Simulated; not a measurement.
# O8P2In2, r2SCAN: a self-consistent calculation at fixed positions

Program: an electronic-structure code (development build), plane waves with its own PAW datasets. The cell is strained, with displaced atoms. It was generated, and needn't be a real material.

## Input

Lengths are in Å, energies in eV and positions fractional. Keys for the starting density, mixing and convergence are left out.

```yaml
crystal:
  lattice:
    - [2.585269, 3.93742, 0.013053]
    - [2.766444, -4.059911, -0.019559]
    - [0.008294, -0.028109, -6.865692]
  atoms:
    - { symbol: O, position: [0.740031, 0.782665, 0.752509] }
    - { symbol: O, position: [0.278348, 0.219484, 0.24644] }
    - { symbol: O, position: [0.784476, 0.733739, 0.248813] }
    - { symbol: O, position: [0.259312, 0.30328, 0.730221] }
    - { symbol: P, position: [0.336656, 0.623853, 0.748521] }
    - { symbol: P, position: [0.657141, 0.362184, 0.243915] }
    - { symbol: In, position: [0.974048, 0.997813, 0.010778] }
    - { symbol: In, position: [0.008406, 0.013707, 0.509892] }
    - { symbol: O, position: [0.25609, 0.759661, 0.95192] }
    - { symbol: O, position: [0.793974, 0.274296, 0.429688] }
    - { symbol: O, position: [0.696671, 0.218809, 0.059539] }
    - { symbol: O, position: [0.244699, 0.75543, 0.577265] }
kpoints:
  mp_grid: { grid: [4, 4, 3], shift: [0.5, 0.5, 0.5] }
magnetization:
  spin_polarized: false
scf:
  occupations: { method: fermi_dirac, width: 0.0528 }
  lower_state_search: "off"
hamiltonian:
  pseudopotentials: { kind: paw }
  xc: r2scan
basis:
  ecutwfc: 500
```

## Result

- Free energy: -17294.5866 eV per cell, -1441.2155 eV per atom (its zero depends on the PAW datasets)
- Energy extrapolated to zero smearing: -17294.5866 eV per cell
- Valence electrons: 84
- k-points at the start of the run: 24
- Spin: not polarised

Electrons near each atom are the smooth valence density's integral over a sphere (radii in Å: O 0.95, P 1.39, In 1.40). The spheres may overlap, only waves up to 11 Å⁻¹ are summed, and the values aren't ionic charges.

| Atom | Electrons |
|---|---|
| O 1 | 5.80 |
| O 2 | 5.86 |
| O 3 | 5.83 |
| O 4 | 6.00 |
| P 5 | 8.95 |
| P 6 | 8.65 |
| In 7 | 11.64 |
| In 8 | 11.72 |
| O 9 | 5.80 |
| O 10 | 5.95 |
| O 11 | 5.99 |
| O 12 | 6.02 |

Long-wave Fourier components of the smooth valence density, as the integral over the cell of the density times exp(-iG·r), in electrons:

| h k l | d, Å | Re | Im |
|---|---|---|---|
| 0 0 1 | 6.865 | 0.23 | -0.27 |
| 0 1 0 | 4.541 | 16.1 | -0.36 |
| 1 0 0 | 4.354 | 15.2 | 0.42 |
| 1 -1 0 | 3.995 | 15.6 | 0.43 |
| 0 1 1 | 3.799 | -9.25 | 0.54 |
| 0 1 -1 | 3.776 | 13.2 | 2.78 |
| 1 0 -1 | 3.681 | -14.4 | 2.99 |
| 1 0 1 | 3.672 | 7.96 | 1.53 |
| 1 -1 -1 | 3.466 | 8.31 | -0.70 |
| 1 -1 1 | 3.441 | -10.1 | 0.01 |
| 0 0 2 | 3.433 | 6.65 | -4.48 |
| 0 1 2 | 2.747 | 16.1 | -2.99 |
| 0 1 -2 | 2.730 | 15.7 | 1.79 |
| 1 0 -2 | 2.699 | 17.4 | 0.34 |

This state isn't known to be the ground state.
